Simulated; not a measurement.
# Ni4W, r2SCAN: a self-consistent calculation at fixed positions

Program: an electronic-structure code (development build), plane waves with its own PAW datasets. The cell is disordered. It was generated, and needn't be a real material.

## Input

Lengths are in Å, energies in eV and positions fractional. Keys for the starting density, mixing and convergence are left out.

```yaml
crystal:
  lattice:
    - [3.891273, 0.292598, 0.424559]
    - [0.14157, 3.730693, -0.183922]
    - [0.019974, -0.933885, 4.48348]
  atoms:
    - { symbol: Ni, position: [0.652584, 0.253066, 0.769754] }
    - { symbol: Ni, position: [0.468118, 0.867396, 0.132829] }
    - { symbol: Ni, position: [0.159267, 0.018482, 0.810129] }
    - { symbol: Ni, position: [0.23637, 0.442932, 0.564849] }
    - { symbol: W, position: [0.798123, 0.384863, 0.276789] }
kpoints:
  mp_grid: { grid: [5, 5, 4], shift: [0.0, 0.0, 0.0] }
magnetization:
  spin_polarized: false
scf:
  occupations: { method: fermi_dirac, width: 0.0909 }
  lower_state_search: "off"
hamiltonian:
  pseudopotentials: { kind: paw }
  xc: r2scan
basis:
  ecutwfc: 500
```

## Result

- Free energy: -33774.1391 eV per cell, -6754.8278 eV per atom (its zero depends on the PAW datasets)
- Energy extrapolated to zero smearing: -33774.0747 eV per cell
- Valence electrons: 86
- k-points at the start of the run: 51
- Spin: not polarised

Electrons near each atom are the smooth valence density's integral over a sphere (radii in Å: Ni 1.38, W 1.40). The spheres may overlap, only waves up to 11 Å⁻¹ are summed, and the values aren't ionic charges.

| Atom | Electrons |
|---|---|
| Ni 1 | 18.49 |
| Ni 2 | 18.05 |
| Ni 3 | 18.48 |
| Ni 4 | 18.56 |
| W 5 | 12.62 |

Long-wave Fourier components of the smooth valence density, as the integral over the cell of the density times exp(-iG·r), in electrons:

| h k l | d, Å | Re | Im |
|---|---|---|---|
| 0 0 1 | 4.397 | 2.17 | 14.7 |
| 1 0 0 | 3.872 | -11.3 | -9.50 |
| 0 1 0 | 3.584 | 3.92 | -16.5 |
| 0 1 -1 | 3.227 | 4.59 | 3.78 |
| 1 0 1 | 3.107 | 1.33 | 14.2 |
| 1 1 0 | 2.828 | 7.12 | -10.1 |
| 1 0 -1 | 2.739 | -17.1 | -0.69 |
| 1 1 -1 | 2.515 | 17.4 | -35.2 |
| 0 1 1 | 2.476 | 39.4 | 13.2 |
| 1 -1 0 | 2.469 | -13.4 | -0.55 |
| 1 -1 1 | 2.444 | 6.63 | 0.83 |
| 1 1 1 | 2.262 | -9.27 | -3.88 |
| 0 0 2 | 2.198 | -16.8 | -7.29 |
| 0 1 -2 | 2.143 | -22.4 | 4.42 |

This state isn't known to be the ground state. Spin polarisation was switched off, and a magnetic state may lie much lower.
